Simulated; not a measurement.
# Ag2S4Ni2, r2SCAN: a self-consistent calculation at fixed positions

Program: an electronic-structure code (development build), plane waves with its own PAW datasets. The cell is a known structure type with other elements put in, then strained and with its atoms displaced. It was generated, and needn't be a real material.

## Input

Lengths are in Å, energies in eV and positions fractional. Keys for the starting density, mixing and convergence are left out.

```yaml
crystal:
  lattice:
    - [-0.046957, 5.677322, -0.021127]
    - [5.757018, -0.046957, 0.004694]
    - [2.850759, 2.834405, -5.148101]
  atoms:
    - { symbol: Ag, position: [0.994917, 0.988569, 0.006031] }
    - { symbol: Ag, position: [0.740064, 0.259345, 0.500338] }
    - { symbol: S, position: [0.365601, 0.422069, 0.741846] }
    - { symbol: S, position: [0.586993, 0.121348, 0.264762] }
    - { symbol: S, position: [0.852981, 0.801542, 0.771468] }
    - { symbol: S, position: [0.135838, 0.61662, 0.253657] }
    - { symbol: Ni, position: [0.511214, 0.494655, 0.001031] }
    - { symbol: Ni, position: [0.223259, 0.749143, 0.503729] }
kpoints:
  mp_grid: { grid: [4, 4, 4], shift: [0.5, 0.0, 0.5] }
magnetization:
  spin_polarized: true
scf:
  occupations: { method: fermi_dirac }
hamiltonian:
  pseudopotentials: { kind: paw }
  xc: r2scan
basis:
  ecutwfc: 500
```

## Result

- Free energy: -30522.8455 eV per cell, -3815.3557 eV per atom (its zero depends on the PAW datasets)
- Energy extrapolated to zero smearing: -30522.7870 eV per cell
- Valence electrons: 98
- k-points at the start of the run: 32
- Spin: collinear
- Total spin moment of the cell: about 0.0 μB

Electrons near each atom are the smooth valence density's integral over a sphere (radii in Å: Ag 1.40, S 1.32, Ni 1.38). The spheres may overlap, only waves up to 11 Å⁻¹ are summed, and the values aren't ionic charges. The spin moments are the program's own, from other spheres that don't overlap.

| Atom | Electrons | Spin moment, μB |
|---|---|---|
| Ag 1 | 18.02 | -0.01 |
| Ag 2 | 18.08 | 0.01 |
| S 3 | 5.31 | 0.01 |
| S 4 | 5.35 | 0.00 |
| S 5 | 5.50 | -0.03 |
| S 6 | 5.37 | 0.01 |
| Ni 7 | 17.69 | -1.18 |
| Ni 8 | 17.58 | 1.23 |

Long-wave Fourier components of the smooth valence density, as its integral over the cell times exp(-iG·r), in electrons:

| h k l | d, Å | Re | Im |
|---|---|---|---|
| 0 0 1 | 5.140 | -0.15 | -0.34 |
| 0 1 0 | 5.026 | -3.53 | 2.51 |
| 0 1 1 | 5.019 | -1.13 | -1.27 |
| 1 0 1 | 4.985 | -1.52 | 1.89 |
| 1 0 0 | 4.954 | 0.70 | 1.18 |
| 1 -1 0 | 4.075 | -0.10 | -6.68 |
| 1 1 1 | 4.009 | 0.56 | -2.48 |
| 1 -1 1 | 3.204 | 54.0 | 11.9 |
| 1 -1 -1 | 3.183 | 54.5 | -8.30 |
| 1 1 2 | 3.168 | 54.3 | -9.75 |
| 1 1 0 | 3.155 | 51.8 | 13.8 |
| 0 1 -1 | 2.946 | 1.53 | 1.84 |
| 1 0 2 | 2.943 | -0.18 | 0.54 |
| 0 1 2 | 2.942 | -0.08 | 0.12 |

This state isn't known to be the ground state.
